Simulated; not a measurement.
# Os2Hg4S8, a composed functional: a self-consistent calculation at fixed positions

Program: an electronic-structure code (development build), plane waves with its own PAW datasets. The cell is a known structure type with other elements put in, at an estimated volume. It was generated, and needn't be a real material.

## Input

Lengths are in Å, energies in eV and positions fractional. Keys for the starting density, mixing and convergence are left out.

```yaml
crystal:
  lattice:
    - [0.0, 5.510834, 5.510834]
    - [5.510834, 0.0, 5.510834]
    - [5.510834, 5.510834, 0.0]
  atoms:
    - { symbol: Os, position: [0.0, 0.0, 0.0] }
    - { symbol: Os, position: [0.25, 0.25, 0.25] }
    - { symbol: Hg, position: [0.625, 0.625, 0.625] }
    - { symbol: Hg, position: [0.125, 0.625, 0.625] }
    - { symbol: Hg, position: [0.625, 0.625, 0.125] }
    - { symbol: Hg, position: [0.625, 0.125, 0.625] }
    - { symbol: S, position: [0.377, 0.377, 0.377] }
    - { symbol: S, position: [0.381, 0.873, 0.873] }
    - { symbol: S, position: [0.377, 0.377, 0.869] }
    - { symbol: S, position: [0.873, 0.381, 0.873] }
    - { symbol: S, position: [0.869, 0.377, 0.377] }
    - { symbol: S, position: [0.873, 0.873, 0.873] }
    - { symbol: S, position: [0.377, 0.869, 0.377] }
    - { symbol: S, position: [0.873, 0.873, 0.381] }
kpoints:
  mp_grid: { grid: [3, 3, 3], shift: [0.0, 0.0, 0.0] }
magnetization:
  spin_polarized: false
scf:
  occupations: { method: gaussian, width: 0.051 }
  lower_state_search: "off"
hamiltonian:
  pseudopotentials: { kind: paw }
  xc: { exchange: r2scan, correlation: pbesol }
basis:
  ecutwfc: 500
```

## Result

- Free energy: -85454.8164 eV per cell, -6103.9155 eV per atom (its zero depends on the PAW datasets)
- Energy extrapolated to zero smearing: -85454.8156 eV per cell
- Valence electrons: 160
- k-points at the start of the run: 4
- Spin: not polarised

Electrons near each atom are the smooth valence density's integral over a sphere (radii in Å: Os 1.40, Hg 1.40, S 1.32). The spheres may overlap, only waves up to 11 Å⁻¹ are summed, and the values aren't ionic charges.

| Atom | Electrons |
|---|---|
| Os 1 | 14.48 |
| Os 2 | 14.48 |
| Hg 3 | 18.47 |
| Hg 4 | 18.47 |
| Hg 5 | 18.47 |
| Hg 6 | 18.47 |
| S 7 | 5.27 |
| S 8 | 5.27 |
| S 9 | 5.27 |
| S 10 | 5.27 |
| S 11 | 5.27 |
| S 12 | 5.27 |
| S 13 | 5.27 |
| S 14 | 5.27 |

Long-wave Fourier components of the smooth valence density, as its integral over the cell times exp(-iG·r), in electrons:

| h k l | d, Å | Re | Im |
|---|---|---|---|
| 0 0 1 | 6.363 | -11.7 | 11.7 |
| 0 1 0 | 6.363 | -11.7 | 11.7 |
| 1 0 0 | 6.363 | -11.7 | 11.7 |
| 1 1 1 | 6.363 | -11.7 | -11.7 |
| 0 1 -1 | 3.897 | 21.9 | 0.00 |
| 1 0 -1 | 3.897 | 21.9 | 0.00 |
| 1 1 2 | 3.897 | 21.9 | 0.00 |
| 1 -1 0 | 3.897 | 21.9 | 0.00 |
| 1 2 1 | 3.897 | 21.9 | 0.00 |
| 2 1 1 | 3.897 | 21.9 | 0.00 |
| 0 1 2 | 3.323 | 28.9 | 28.9 |
| 0 2 1 | 3.323 | 28.9 | 28.9 |
| 1 0 2 | 3.323 | 28.9 | 28.9 |
| 1 1 -1 | 3.323 | 28.9 | -28.9 |

This state isn't known to be the ground state.
